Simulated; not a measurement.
# BaLiHSn, a composed functional: a self-consistent calculation at fixed positions

Program: an electronic-structure code (development build), plane waves with its own PAW datasets. The cell is a known structure type with other elements put in, then strained and with its atoms displaced. It was generated, and needn't be a real material.

## Input

Lengths are in Å, energies in eV and positions fractional. Keys for the starting density, mixing and convergence are left out.

```yaml
crystal:
  lattice:
    - [4.551263, 0.102158, -0.123384]
    - [-2.18716, 3.943393, 0.026511]
    - [-0.143384, -0.047208, 5.391012]
  atoms:
    - { symbol: Ba, position: [0.035153, 0.998346, 0.985405] }
    - { symbol: Li, position: [0.671061, 0.33031, 0.57885] }
    - { symbol: H, position: [0.662097, 0.303282, 0.893862] }
    - { symbol: Sn, position: [0.368515, 0.700541, 0.429587] }
kpoints:
  mp_grid: { grid: [3, 3, 2], shift: [0, 0, 0] }
magnetization:
  spin_polarized: false
scf:
  occupations: { method: fermi_dirac }
hamiltonian:
  pseudopotentials: { kind: paw }
  xc:
    exchange: hjs_pbesol
    correlation: pbesol
    exx: { coeff: 0.334, omega: 0.188 }
basis:
  ecutwfc: 420
```

## Result

The hybrid ran on the mesh above. Its free energy and density were then corrected to a 5×5×4 mesh, by adding the change that a PBEsol run showed between the two meshes.

- Free energy: -12103.0217 eV per cell, -3025.7554 eV per atom (its zero depends on the PAW datasets)
- Valence electrons: 28
- k-points at the start of the run: 10
- Spin: not polarised

Electrons near each atom are the smooth valence density's integral over a sphere (radii in Å: Ba 1.40, Li 1.40, H 0.66, Sn 1.40). The spheres may overlap, only waves up to 11 Å⁻¹ are summed, and the values aren't ionic charges.

| Atom | Electrons |
|---|---|
| Ba 1 | 7.35 |
| Li 2 | 2.89 |
| H 3 | 0.64 |
| Sn 4 | 12.19 |

Long-wave Fourier components of the smooth valence density, as its integral over the cell times exp(-iG·r), in electrons:

| h k l | d, Å | Re | Im |
|---|---|---|---|
| 0 0 1 | 5.385 | -5.01 | -2.56 |
| 1 0 0 | 4.025 | -3.31 | -5.90 |
| 0 1 0 | 3.991 | 0.76 | 6.87 |
| 1 -1 0 | 3.876 | -1.74 | 4.94 |
| 1 0 -1 | 3.312 | 13.7 | 1.87 |
| 0 1 -1 | 3.231 | 2.00 | -7.41 |
| 1 -1 -1 | 3.203 | 3.53 | -8.03 |
| 0 1 1 | 3.183 | 11.4 | -5.57 |
| 1 0 1 | 3.142 | 5.37 | 5.97 |
| 1 -1 1 | 3.091 | 11.9 | -5.16 |
| 0 0 2 | 2.692 | 8.34 | 5.36 |
| 1 1 0 | 2.341 | 9.90 | -2.98 |
| 1 0 -2 | 2.297 | -5.59 | 0.19 |
| 2 -1 0 | 2.272 | 9.73 | -2.34 |

This state isn't known to be the ground state.
